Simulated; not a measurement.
# N2Cr6, a composed functional +U: a self-consistent calculation at fixed positions

Program: an electronic-structure code (development build), plane waves with its own PAW datasets. The cell is a known structure type with other elements put in, at an estimated volume. It was generated, and needn't be a real material.

## Input

Lengths are in Å, energies in eV and positions fractional. Keys for the starting density, mixing and convergence are left out.

```yaml
crystal:
  lattice:
    - [7.46707, 0.0, 0.0]
    - [0.0, 3.733535, 0.0]
    - [0.0, 0.0, 3.733535]
  atoms:
    - { symbol: "N", position: [0.0, 0.0, 0.0] }
    - { symbol: "N", position: [0.5, 0.0, 0.0] }
    - { symbol: Cr, position: [0.25, 0.0, 0.0], spin: -3.0 }
    - { symbol: Cr, position: [0.75, 0.0, 0.0], spin: 3.0 }
    - { symbol: Cr, position: [0.0, 0.5, 0.0], spin: 3.0 }
    - { symbol: Cr, position: [0.5, 0.5, 0.0], spin: 3.0 }
    - { symbol: Cr, position: [0.0, 0.0, 0.5], spin: 3.0 }
    - { symbol: Cr, position: [0.5, 0.0, 0.5], spin: -3.0 }
kpoints:
  mp_grid: { grid: [3, 5, 5], shift: [0.0, 0.5, 0.5] }
magnetization:
  spin_polarized: true
scf:
  occupations: { method: fermi_dirac, width: 0.0716 }
hamiltonian:
  pseudopotentials: { kind: paw }
  xc: { exchange: r2scan, correlation: pbe }
  hubbard: { projectors: atomic, sites: [{ species: Cr, l: d, u_eff: 3.62 }] }
basis:
  ecutwfc: 500
```

## Result

- Free energy: -21048.3733 eV per cell, -2631.0467 eV per atom (its zero depends on the PAW datasets)
- Energy extrapolated to zero smearing: -21048.3596 eV per cell
- Valence electrons: 94
- k-points at the start of the run: 18
- Spin: collinear
- Total spin moment of the cell: about 0.0 μB

Electrons near each atom are the smooth valence density's integral over a sphere (radii in Å: N 1.02, Cr 1.40). The spheres may overlap, only waves up to 11 Å⁻¹ are summed, and the values aren't ionic charges. The spin moments are the program's own, from other spheres that don't overlap.

| Atom | Electrons | Spin moment, μB |
|---|---|---|
| N 1 | 5.64 | 0.00 |
| N 2 | 5.64 | 0.00 |
| Cr 3 | 14.13 | -2.86 |
| Cr 4 | 14.13 | 2.86 |
| Cr 5 | 14.15 | -2.78 |
| Cr 6 | 14.15 | 2.78 |
| Cr 7 | 14.15 | 2.78 |
| Cr 8 | 14.15 | -2.78 |

Long-wave Fourier components of the smooth valence density, as its integral over the cell times exp(-iG·r), in electrons:

| h k l | d, Å | Re | Im |
|---|---|---|---|
| 0 0 1 | 3.733 | 29.1 | 0.00 |
| 0 1 0 | 3.733 | 29.1 | 0.00 |
| 2 0 0 | 3.733 | 29.2 | 0.00 |
| 0 1 1 | 2.640 | -10.9 | 0.00 |
| 0 1 -1 | 2.640 | -10.9 | 0.00 |
| 2 0 1 | 2.640 | -10.9 | 0.19 |
| 2 0 -1 | 2.640 | -10.9 | 0.19 |
| 2 1 0 | 2.640 | -10.9 | -0.19 |
| 2 -1 0 | 2.640 | -10.9 | -0.19 |
| 2 1 1 | 2.156 | -38.6 | 0.00 |
| 2 1 -1 | 2.156 | -38.6 | 0.00 |
| 2 -1 1 | 2.156 | -38.6 | 0.00 |
| 2 -1 -1 | 2.156 | -38.6 | 0.00 |
| 0 0 2 | 1.867 | 41.1 | 0.00 |

This state isn't known to be the ground state.
